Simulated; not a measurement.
# Si2Mo2PrC, PBE: a self-consistent calculation at fixed positions

Program: an electronic-structure code (development build), plane waves with its own PAW datasets. The cell is a slab in vacuum. It was generated, and needn't be a real material.

## Input

Lengths are in Å, energies in eV and positions fractional. Keys for the starting density, mixing and convergence are left out.

```yaml
crystal:
  lattice:
    - [4.156222, 0.0, 0.0]
    - [-0.131579, -5.212292, 0.0]
    - [0.0, 0.0, 15.953255]
  atoms:
    - { symbol: Si, position: [0.484014, 0.780409, 0.184462] }
    - { symbol: Si, position: [0.468861, 0.258321, 0.192642] }
    - { symbol: Mo, position: [0.490994, 0.009772, 0.064403] }
    - { symbol: Mo, position: [0.015192, 0.996717, 0.195079] }
    - { symbol: Pr, position: [0.930591, 0.487385, 0.057762] }
    - { symbol: C, position: [0.972162, 0.994022, 0.06233] }
kpoints:
  mp_grid: { grid: [4, 4, 1], shift: [0.0, 0.5, 0.0] }
magnetization:
  spin_polarized: false
scf:
  occupations: { method: fermi_dirac }
  lower_state_search: "off"
hamiltonian:
  pseudopotentials: { kind: paw }
  xc: pbe
basis:
  ecutwfc: 420
```

## Result

- Free energy: -18364.8785 eV per cell, -3060.8131 eV per atom (its zero depends on the PAW datasets)
- Energy extrapolated to zero smearing: -18364.6201 eV per cell
- Valence electrons: 53
- k-points at the start of the run: 8
- Spin: not polarised

Electrons near each atom are the smooth valence density's integral over a sphere (radii in Å: Si 1.40, Mo 1.40, Pr 1.40, C 1.06). The spheres may overlap, only waves up to 11 Å⁻¹ are summed, and the values aren't ionic charges.

| Atom | Electrons |
|---|---|
| Si 1 | 3.96 |
| Si 2 | 3.66 |
| Mo 3 | 13.13 |
| Mo 4 | 13.03 |
| Pr 5 | 10.44 |
| C 6 | 3.87 |

Long-wave Fourier components of the smooth valence density, as its integral over the cell times exp(-iG·r), in electrons:

| h k l | d, Å | Re | Im |
|---|---|---|---|
| 0 0 1 | 15.953 | 35.4 | -31.4 |
| 0 0 2 | 7.977 | 5.21 | -32.3 |
| 0 0 3 | 5.318 | -5.14 | -14.6 |
| 0 1 0 | 5.212 | 16.9 | -1.14 |
| 0 1 1 | 4.955 | 8.36 | -14.0 |
| 0 1 -1 | 4.955 | 9.07 | 11.9 |
| 0 1 2 | 4.363 | -5.45 | -11.9 |
| 0 1 -2 | 4.363 | -4.34 | 10.2 |
| 1 0 0 | 4.155 | 6.08 | 1.72 |
| 1 0 1 | 4.021 | 1.86 | -2.79 |
| 1 0 -1 | 4.021 | 2.49 | 7.82 |
| 0 0 4 | 3.988 | 2.14 | -7.10 |
| 0 1 3 | 3.722 | -8.19 | -0.84 |
| 0 1 -3 | 3.722 | -6.56 | -0.53 |

This state isn't known to be the ground state.
